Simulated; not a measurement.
# Se4Pb4S, r2SCAN: a self-consistent calculation at fixed positions

Program: an electronic-structure code (development build), plane waves with its own PAW datasets. The cell is a crystal's, with a point defect. It was generated, and needn't be a real material.

## Input

Lengths are in Å, energies in eV and positions fractional. Keys for the starting density, mixing and convergence are left out.

```yaml
crystal:
  lattice:
    - [-3.07201, -0.012198, 3.073769]
    - [2.989515, -6.208388, 3.01567]
    - [3.110047, 6.304524, 3.087409]
  atoms:
    - { symbol: Se, position: [0.999576, 0.250199, 0.748453] }
    - { symbol: Se, position: [0.006397, 0.751564, 0.25154] }
    - { symbol: Se, position: [0.495488, 0.25076, 0.245678] }
    - { symbol: Se, position: [0.498318, 0.748889, 0.749346] }
    - { symbol: Pb, position: [0.99383, 0.989068, 0.99348] }
    - { symbol: Pb, position: [0.991968, 0.49292, 0.493118] }
    - { symbol: Pb, position: [0.4983, 0.999961, 0.49177] }
    - { symbol: Pb, position: [0.496189, 0.500753, 0.002348] }
    - { symbol: S, position: [0.445995, 0.41277, 0.666487] }
kpoints:
  mp_grid: { grid: [4, 3, 3], shift: [0.5, 0.0, 0.5] }
magnetization:
  spin_polarized: false
scf:
  occupations: { method: fermi_dirac }
  lower_state_search: "off"
hamiltonian:
  pseudopotentials: { kind: paw }
  xc: r2scan
basis:
  ecutwfc: 500
```

## Result

- Free energy: -70503.2031 eV per cell, -7833.6892 eV per atom (its zero depends on the PAW datasets)
- Energy extrapolated to zero smearing: -70503.1692 eV per cell
- Valence electrons: 126
- k-points at the start of the run: 18
- Spin: not polarised

Electrons near each atom are the smooth valence density's integral over a sphere (radii in Å: Se 1.40, Pb 1.40, S 1.32). The spheres may overlap, only waves up to 11 Å⁻¹ are summed, and the values aren't ionic charges.

| Atom | Electrons |
|---|---|
| Se 1 | 15.08 |
| Se 2 | 15.00 |
| Se 3 | 15.02 |
| Se 4 | 15.08 |
| Pb 5 | 11.87 |
| Pb 6 | 11.97 |
| Pb 7 | 11.88 |
| Pb 8 | 12.01 |
| S 9 | 5.60 |

Long-wave Fourier components of the smooth valence density, as its integral over the cell times exp(-iG·r), in electrons:

| h k l | d, Å | Re | Im |
|---|---|---|---|
| 0 0 1 | 7.176 | -2.52 | 3.55 |
| 0 1 0 | 7.030 | -4.45 | -2.36 |
| 0 1 -1 | 6.255 | -0.15 | 5.46 |
| 1 0 0 | 4.346 | -3.81 | -1.79 |
| 0 1 1 | 4.314 | 3.49 | -0.86 |
| 0 1 -2 | 3.787 | 4.15 | -2.63 |
| 0 2 -1 | 3.723 | 1.34 | -2.05 |
| 1 0 -1 | 3.722 | 0.84 | 2.52 |
| 1 0 1 | 3.713 | 1.35 | -1.88 |
| 1 1 0 | 3.703 | 2.77 | 2.95 |
| 1 -1 0 | 3.690 | 3.36 | -0.97 |
| 0 0 2 | 3.588 | -15.2 | -1.61 |
| 1 1 -1 | 3.578 | -12.3 | -1.72 |
| 1 -1 1 | 3.560 | -14.5 | 3.87 |

This state isn't known to be the ground state.
